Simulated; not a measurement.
# Tl4Ca2O8, r2SCAN: a self-consistent calculation at fixed positions

Program: an electronic-structure code (development build), plane waves with its own PAW datasets. The cell matches entry 1000379 of the Crystallography Open Database, at 1.044 times its volume per atom.

## Input

Lengths are in Å, energies in eV and positions fractional. Keys for the starting density, mixing and convergence are left out.

```yaml
crystal:
  lattice:
    - [3.373982, 0.0, 0.0]
    - [1.686991, -5.591344, 0.0]
    - [0.0, 0.0, -10.631771]
  atoms:
    - { symbol: Tl, position: [0.3652, 0.2696, 0.9275] }
    - { symbol: Tl, position: [0.6348, 0.7304, 0.4275] }
    - { symbol: Tl, position: [0.6348, 0.7304, 0.0725] }
    - { symbol: Tl, position: [0.3652, 0.2696, 0.5725] }
    - { symbol: Ca, position: [0.1076, 0.7848, 0.75] }
    - { symbol: Ca, position: [0.8924, 0.2152, 0.25] }
    - { symbol: O, position: [0.287, 0.426, 0.372] }
    - { symbol: O, position: [0.713, 0.574, 0.872] }
    - { symbol: O, position: [0.713, 0.574, 0.628] }
    - { symbol: O, position: [0.287, 0.426, 0.128] }
    - { symbol: O, position: [0.0, 0.0, 0.0] }
    - { symbol: O, position: [0.0, 0.0, 0.5] }
    - { symbol: O, position: [0.461, 0.078, 0.75] }
    - { symbol: O, position: [0.539, 0.922, 0.25] }
kpoints:
  mp_grid: { grid: [6, 3, 2], shift: [0.0, 0.5, 0.0] }
magnetization:
  spin_polarized: false
scf:
  occupations: { method: fermi_dirac }
  lower_state_search: "off"
hamiltonian:
  pseudopotentials: { kind: paw }
  xc: r2scan
basis:
  ecutwfc: 500
```

## Result

- Free energy: -54025.8939 eV per cell, -3858.9924 eV per atom (its zero depends on the PAW datasets)
- Energy extrapolated to zero smearing: -54025.8900 eV per cell
- Valence electrons: 120
- k-points at the start of the run: 20
- Spin: not polarised

Electrons near each atom are the smooth valence density's integral over a sphere (radii in Å: Tl 1.40, Ca 1.40, O 0.95). The spheres may overlap, only waves up to 11 Å⁻¹ are summed, and the values aren't ionic charges.

| Atom | Electrons |
|---|---|
| Tl 1 | 11.19 |
| Tl 2 | 11.19 |
| Tl 3 | 11.19 |
| Tl 4 | 11.19 |
| Ca 5 | 8.53 |
| Ca 6 | 8.53 |
| O 7 | 5.57 |
| O 8 | 5.57 |
| O 9 | 5.57 |
| O 10 | 5.57 |
| O 11 | 5.58 |
| O 12 | 5.58 |
| O 13 | 5.65 |
| O 14 | 5.65 |

Long-wave Fourier components of the smooth valence density, as its integral over the cell times exp(-iG·r), in electrons:

| h k l | d, Å | Re | Im |
|---|---|---|---|
| 0 1 0 | 5.591 | -0.55 | 0.00 |
| 0 0 2 | 5.316 | 8.35 | 0.00 |
| 0 1 1 | 4.949 | 0.33 | 0.00 |
| 0 1 -1 | 4.949 | -0.33 | 0.00 |
| 0 1 2 | 3.853 | -3.68 | 0.00 |
| 0 1 -2 | 3.853 | -3.68 | 0.00 |
| 1 0 0 | 3.230 | -14.3 | 0.00 |
| 1 1 0 | 3.230 | -14.3 | 0.00 |
| 1 0 1 | 3.091 | 5.84 | 0.00 |
| 1 0 -1 | 3.091 | -5.84 | 0.00 |
| 1 1 1 | 3.091 | -5.84 | 0.00 |
| 1 1 -1 | 3.091 | 5.84 | 0.00 |
| 0 1 3 | 2.993 | 28.0 | 0.00 |
| 0 1 -3 | 2.993 | -28.0 | 0.00 |

This state isn't known to be the ground state.
